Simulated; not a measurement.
# Cs2Cd2Br6, PBE: a self-consistent calculation at fixed positions

Program: an electronic-structure code (development build), plane waves with its own PAW datasets. The cell is strained, with displaced atoms. It was generated, and needn't be a real material.

## Input

Lengths are in Å, energies in eV and positions fractional. Keys for the starting density, mixing and convergence are left out.

```yaml
crystal:
  lattice:
    - [3.838996, 6.916857, -0.185942]
    - [-3.967731, 6.991183, 0.072076]
    - [-0.225095, -0.057352, 6.653043]
  atoms:
    - { symbol: Cs, position: [0.327127, 0.321113, 0.629048] }
    - { symbol: Cs, position: [0.688568, 0.654753, 0.130117] }
    - { symbol: Cd, position: [0.014011, 0.984592, 0.388541] }
    - { symbol: Cd, position: [0.973808, 0.055491, 0.877294] }
    - { symbol: Br, position: [0.32978, 0.826221, 0.639523] }
    - { symbol: Br, position: [0.176574, 0.176871, 0.168021] }
    - { symbol: Br, position: [0.82317, 0.33015, 0.615563] }
    - { symbol: Br, position: [0.664366, 0.170742, 0.144628] }
    - { symbol: Br, position: [0.847537, 0.822846, 0.678013] }
    - { symbol: Br, position: [0.19228, 0.659022, 0.141945] }
kpoints:
  mp_grid: { grid: [3, 3, 3], shift: [0.5, 0.0, 0.0] }
magnetization:
  spin_polarized: false
scf:
  occupations: { method: fermi_dirac }
  lower_state_search: "off"
hamiltonian:
  pseudopotentials: { kind: paw }
  xc: pbe
basis:
  ecutwfc: 420
```

## Result

- Free energy: -44561.8794 eV per cell, -4456.1879 eV per atom (its zero depends on the PAW datasets)
- Energy extrapolated to zero smearing: -44561.8794 eV per cell
- Valence electrons: 100
- k-points at the start of the run: 14
- Spin: not polarised

Electrons near each atom are the smooth valence density's integral over a sphere (radii in Å: Cs 1.40, Cd 1.40, Br 1.40). The spheres may overlap, only waves up to 11 Å⁻¹ are summed, and the values aren't ionic charges.

| Atom | Electrons |
|---|---|
| Cs 1 | 6.67 |
| Cs 2 | 6.67 |
| Cd 3 | 18.57 |
| Cd 4 | 18.57 |
| Br 5 | 6.08 |
| Br 6 | 6.05 |
| Br 7 | 6.12 |
| Br 8 | 6.05 |
| Br 9 | 6.05 |
| Br 10 | 6.04 |

Long-wave Fourier components of the smooth valence density, as its integral over the cell times exp(-iG·r), in electrons:

| h k l | d, Å | Re | Im |
|---|---|---|---|
| 1 1 0 | 6.952 | 34.9 | -2.74 |
| 0 1 0 | 6.855 | 33.1 | -5.03 |
| 1 0 0 | 6.742 | 35.1 | 0.78 |
| 0 0 1 | 6.641 | -1.39 | 0.25 |
| 1 0 -1 | 4.897 | 1.75 | 3.90 |
| 0 1 1 | 4.894 | 1.56 | -1.22 |
| 1 1 -1 | 4.845 | -2.34 | -2.19 |
| 1 1 1 | 4.760 | -1.11 | -0.85 |
| 0 1 -1 | 4.655 | -5.03 | -3.79 |
| 1 0 1 | 4.581 | -4.26 | 6.29 |
| 1 2 0 | 4.018 | 29.6 | -4.58 |
| 2 1 0 | 3.950 | 31.3 | -1.39 |
| 1 -1 0 | 3.896 | 29.1 | 3.66 |
| 2 2 0 | 3.476 | 17.3 | -4.79 |

This state isn't known to be the ground state.
